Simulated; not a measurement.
# Ni2F4, PBE +U: a self-consistent calculation at fixed positions

Program: an electronic-structure code (development build), plane waves with its own PAW datasets. The cell is a known structure type with other elements put in, at an estimated volume. It was generated, and needn't be a real material.

## Input

Lengths are in Å, energies in eV and positions fractional. Keys for the starting density, mixing and convergence are left out.

```yaml
crystal:
  lattice:
    - [4.65914348, 0.0, 0.0]
    - [0.0, 4.65914348, 0.0]
    - [0.0, 0.0, 3.06269578]
  atoms:
    - { symbol: Ni, position: [0.0, 0.0, 0.0], spin: 2.0 }
    - { symbol: Ni, position: [0.5, 0.5, 0.5], spin: -2.0 }
    - { symbol: F, position: [0.304, 0.304, 0.0] }
    - { symbol: F, position: [0.696, 0.696, 0.0] }
    - { symbol: F, position: [0.804, 0.196, 0.5] }
    - { symbol: F, position: [0.196, 0.804, 0.5] }
kpoints:
  mp_grid: { grid: [4, 4, 6], shift: [0.5, 0.5, 0.0] }
magnetization:
  spin_polarized: true
scf:
  occupations: { method: fermi_dirac, width: 0.0328 }
hamiltonian:
  pseudopotentials: { kind: paw }
  xc: pbe
  hubbard:
    projectors: all-electron-ortho-atomic
    sites: [{ species: Ni, l: d, u_eff: 2.11 }]
basis:
  ecutwfc: 420
```

## Result

- Free energy: -14911.4143 eV per cell, -2485.2357 eV per atom (its zero depends on the PAW datasets)
- Energy extrapolated to zero smearing: -14911.4143 eV per cell
- Valence electrons: 64
- k-points at the start of the run: 24
- Spin: collinear
- Total spin moment of the cell: about 0.0 μB

Electrons near each atom are the smooth valence density's integral over a sphere (radii in Å: Ni 1.38, F 0.96). The spheres may overlap, only waves up to 11 Å⁻¹ are summed, and the values aren't ionic charges. The spin moments are the program's own, from other spheres that don't overlap.

| Atom | Electrons | Spin moment, μB |
|---|---|---|
| Ni 1 | 17.61 | 1.67 |
| Ni 2 | 17.61 | -1.67 |
| F 3 | 6.73 | -0.04 |
| F 4 | 6.73 | -0.04 |
| F 5 | 6.73 | 0.04 |
| F 6 | 6.73 | 0.04 |

Long-wave Fourier components of the smooth valence density, as its integral over the cell times exp(-iG·r), in electrons:

| h k l | d, Å | Re | Im |
|---|---|---|---|
| 1 1 0 | 3.295 | 30.3 | 0.00 |
| 1 -1 0 | 3.295 | 30.3 | 0.00 |
| 0 1 1 | 2.559 | 18.2 | 0.00 |
| 0 1 -1 | 2.559 | 18.2 | 0.00 |
| 1 0 1 | 2.559 | 18.2 | 0.00 |
| 1 0 -1 | 2.559 | 18.2 | 0.00 |
| 0 2 0 | 2.330 | 9.13 | 0.00 |
| 2 0 0 | 2.330 | 9.13 | 0.00 |
| 1 1 1 | 2.243 | -15.9 | 0.00 |
| 1 1 -1 | 2.243 | -15.9 | 0.00 |
| 1 -1 1 | 2.243 | 15.9 | 0.00 |
| 1 -1 -1 | 2.243 | 15.9 | 0.00 |
| 1 2 0 | 2.084 | 9.86 | 0.00 |
| 1 -2 0 | 2.084 | -9.86 | 0.00 |

This state isn't known to be the ground state.
